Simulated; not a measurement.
# Zr4As4, a composed functional: a self-consistent calculation at fixed positions

Program: an electronic-structure code (development build), plane waves with its own PAW datasets. The cell is strained, with displaced atoms. It was generated, and needn't be a real material.

## Input

Lengths are in Å, energies in eV and positions fractional. Keys for the starting density, mixing and convergence are left out.

```yaml
crystal:
  lattice:
    - [1.893695, 3.433215, 0.019589]
    - [-1.898015, 3.435709, -0.030223]
    - [0.168489, -0.020765, 13.100541]
  atoms:
    - { symbol: Zr, position: [0.33762, 0.335314, 0.116619] }
    - { symbol: Zr, position: [0.658265, 0.665252, 0.614932] }
    - { symbol: Zr, position: [0.350348, 0.309747, 0.386346] }
    - { symbol: Zr, position: [0.659018, 0.66456, 0.882482] }
    - { symbol: As, position: [0.992402, 0.006233, 0.999255] }
    - { symbol: As, position: [0.987447, 0.002909, 0.494977] }
    - { symbol: As, position: [0.667748, 0.672172, 0.247724] }
    - { symbol: As, position: [0.335784, 0.342718, 0.752514] }
kpoints:
  mp_grid: { grid: [5, 5, 2], shift: [0.5, 0.0, 0.5] }
magnetization:
  spin_polarized: false
scf:
  occupations: { method: fermi_dirac }
  lower_state_search: "off"
hamiltonian:
  pseudopotentials: { kind: paw }
  xc:
    exchange: { pbe: { weight: 1.0, kappa: 0.704, mu: 0.1244 } }
    correlation: { pbe: { weight: 1.0, beta: 0.0322 } }
basis:
  ecutwfc: 420
```

## Result

- Free energy: -35823.4222 eV per cell, -4477.9278 eV per atom (its zero depends on the PAW datasets)
- Energy extrapolated to zero smearing: -35823.3786 eV per cell
- Valence electrons: 108
- k-points at the start of the run: 25
- Spin: not polarised

Electrons near each atom are the smooth valence density's integral over a sphere (radii in Å: Zr 1.40, As 1.40). The spheres may overlap, only waves up to 11 Å⁻¹ are summed, and the values aren't ionic charges.

| Atom | Electrons |
|---|---|
| Zr 1 | 10.01 |
| Zr 2 | 9.97 |
| Zr 3 | 10.05 |
| Zr 4 | 10.01 |
| As 5 | 14.43 |
| As 6 | 14.47 |
| As 7 | 14.20 |
| As 8 | 14.21 |

Long-wave Fourier components of the smooth valence density, as its integral over the cell times exp(-iG·r), in electrons:

| h k l | d, Å | Re | Im |
|---|---|---|---|
| 0 0 1 | 13.097 | 0.18 | -0.28 |
| 0 0 2 | 6.549 | 4.64 | 1.02 |
| 0 0 3 | 4.366 | -1.78 | -1.18 |
| 1 1 0 | 3.434 | -1.55 | 0.98 |
| 1 1 -1 | 3.325 | 3.64 | -1.61 |
| 0 1 0 | 3.321 | -1.88 | -0.57 |
| 1 1 1 | 3.320 | -3.07 | 0.90 |
| 1 0 0 | 3.317 | -3.79 | 1.61 |
| 0 0 4 | 3.274 | 17.5 | 1.55 |
| 0 1 -1 | 3.237 | -4.07 | 1.90 |
| 1 0 1 | 3.232 | 4.41 | -0.94 |
| 0 1 1 | 3.200 | 2.52 | -1.64 |
| 1 0 -1 | 3.200 | -3.88 | -0.12 |
| 1 1 -2 | 3.045 | 29.2 | -0.10 |

This state isn't known to be the ground state.
